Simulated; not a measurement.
# Cd2CaSb2, PBE: a self-consistent calculation at fixed positions

Program: an electronic-structure code (development build), plane waves with its own PAW datasets. The cell is a known structure type with other elements put in, then strained and with its atoms displaced. It was generated, and needn't be a real material.

## Input

Lengths are in Å, energies in eV and positions fractional. Keys for the starting density, mixing and convergence are left out.

```yaml
crystal:
  lattice:
    - [4.73628, 0.060686, 0.081686]
    - [-2.315585, 4.064661, 0.007674]
    - [0.137289, 0.094158, 8.348615]
  atoms:
    - { symbol: Cd, position: [0.327149, 0.662646, 0.631011] }
    - { symbol: Cd, position: [0.672095, 0.34262, 0.370858] }
    - { symbol: Ca, position: [0.001741, 0.006358, 0.008391] }
    - { symbol: Sb, position: [0.328661, 0.67732, 0.259092] }
    - { symbol: Sb, position: [0.66006, 0.324294, 0.747027] }
kpoints:
  mp_grid: { grid: [4, 5, 2], shift: [0.0, 0.5, 0.0] }
magnetization:
  spin_polarized: false
scf:
  occupations: { method: fermi_dirac }
  lower_state_search: "off"
hamiltonian:
  pseudopotentials: { kind: paw }
  xc: pbe
basis:
  ecutwfc: 420
```

## Result

- Free energy: -31296.8057 eV per cell, -6259.3611 eV per atom (its zero depends on the PAW datasets)
- Energy extrapolated to zero smearing: -31296.8028 eV per cell
- Valence electrons: 80
- k-points at the start of the run: 22
- Spin: not polarised

Electrons near each atom are the smooth valence density's integral over a sphere (radii in Å: Cd 1.40, Ca 1.40, Sb 1.40). The spheres may overlap, only waves up to 11 Å⁻¹ are summed, and the values aren't ionic charges.

| Atom | Electrons |
|---|---|
| Cd 1 | 18.67 |
| Cd 2 | 18.67 |
| Ca 3 | 8.28 |
| Sb 4 | 13.16 |
| Sb 5 | 13.14 |

Long-wave Fourier components of the smooth valence density, as its integral over the cell times exp(-iG·r), in electrons:

| h k l | d, Å | Re | Im |
|---|---|---|---|
| 0 0 1 | 8.343 | -17.9 | -0.29 |
| 0 0 2 | 4.172 | -17.5 | 0.14 |
| 1 0 0 | 4.143 | -19.3 | -0.52 |
| 0 1 0 | 4.093 | -20.0 | 0.06 |
| 1 -1 0 | 4.054 | -20.9 | -0.58 |
| 1 0 1 | 3.772 | 18.2 | -0.81 |
| 0 1 1 | 3.708 | 17.8 | -0.89 |
| 1 -1 1 | 3.671 | 15.2 | 0.11 |
| 1 0 -1 | 3.652 | 14.7 | 1.17 |
| 0 1 -1 | 3.643 | 17.8 | -0.49 |
| 1 -1 -1 | 3.622 | 18.8 | 0.24 |
| 1 0 2 | 3.001 | -7.28 | -0.46 |
| 0 1 2 | 2.955 | 35.4 | -1.75 |
| 1 -1 2 | 2.933 | 37.7 | -0.23 |

This state isn't known to be the ground state.
